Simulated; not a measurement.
# Rb2O6C6, PBE: a self-consistent calculation at fixed positions

Program: an electronic-structure code (development build), plane waves with its own PAW datasets. The cell is disordered. It was generated, and needn't be a real material.

## Input

Lengths are in Å, energies in eV and positions fractional. Keys for the starting density, mixing and convergence are left out.

```yaml
crystal:
  lattice:
    - [6.491677, 0.462045, -0.050881]
    - [0.617516, 5.898981, 0.283893]
    - [-0.183725, -0.241033, 5.425045]
  atoms:
    - { symbol: Rb, position: [0.397007, 0.202647, 0.5115] }
    - { symbol: Rb, position: [0.986661, 0.822557, 0.246643] }
    - { symbol: O, position: [0.946341, 0.304812, 0.579284] }
    - { symbol: O, position: [0.544155, 0.928183, 0.085228] }
    - { symbol: O, position: [0.154542, 0.510536, 0.856322] }
    - { symbol: O, position: [0.70233, 0.501945, 0.466358] }
    - { symbol: O, position: [0.829807, 0.057225, 0.691941] }
    - { symbol: O, position: [0.537982, 0.70976, 0.835402] }
    - { symbol: C, position: [0.264917, 0.101122, 0.004731] }
    - { symbol: C, position: [0.238713, 0.828409, 0.797232] }
    - { symbol: C, position: [0.700545, 0.208819, 0.978628] }
    - { symbol: C, position: [0.022028, 0.327768, 0.115831] }
    - { symbol: C, position: [0.870993, 0.618396, 0.724321] }
    - { symbol: C, position: [0.445521, 0.635689, 0.239781] }
kpoints:
  mp_grid: { grid: [3, 3, 4], shift: [0.5, 0.0, 0.0] }
magnetization:
  spin_polarized: false
scf:
  occupations: { method: fermi_dirac }
  lower_state_search: "off"
hamiltonian:
  pseudopotentials: { kind: paw }
  xc: pbe
basis:
  ecutwfc: 420
```

## Result

- Free energy: -11399.0826 eV per cell, -814.2202 eV per atom (its zero depends on the PAW datasets)
- Energy extrapolated to zero smearing: -11398.9042 eV per cell
- Valence electrons: 78
- k-points at the start of the run: 19
- Spin: not polarised

Electrons near each atom are the smooth valence density's integral over a sphere (radii in Å: Rb 1.40, O 0.95, C 1.06). The spheres may overlap, only waves up to 11 Å⁻¹ are summed, and the values aren't ionic charges.

| Atom | Electrons |
|---|---|
| Rb 1 | 7.50 |
| Rb 2 | 7.51 |
| O 3 | 5.26 |
| O 4 | 5.29 |
| O 5 | 5.32 |
| O 6 | 5.30 |
| O 7 | 5.28 |
| O 8 | 5.25 |
| C 9 | 3.16 |
| C 10 | 3.06 |
| C 11 | 2.93 |
| C 12 | 3.02 |
| C 13 | 2.96 |
| C 14 | 2.90 |

Long-wave Fourier components of the smooth valence density, as its integral over the cell times exp(-iG·r), in electrons:

| h k l | d, Å | Re | Im |
|---|---|---|---|
| 1 0 0 | 6.402 | 1.55 | 3.75 |
| 0 1 0 | 5.847 | -0.07 | 0.11 |
| 0 0 1 | 5.428 | 1.71 | 7.69 |
| 1 1 0 | 4.749 | -3.97 | -4.95 |
| 1 0 -1 | 4.236 | -2.06 | -8.82 |
| 1 0 1 | 4.051 | -4.23 | -4.85 |
| 0 1 1 | 3.994 | 8.21 | 6.12 |
| 1 -1 0 | 3.986 | -4.03 | 4.01 |
| 0 1 -1 | 3.962 | 3.14 | 11.9 |
| 1 1 -1 | 3.623 | -5.01 | 1.24 |
| 1 1 1 | 3.527 | -1.85 | 2.12 |
| 1 -1 -1 | 3.266 | 1.79 | 14.5 |
| 2 0 0 | 3.201 | 6.50 | 2.12 |
| 1 -1 1 | 3.162 | -14.2 | 5.75 |

This state isn't known to be the ground state.
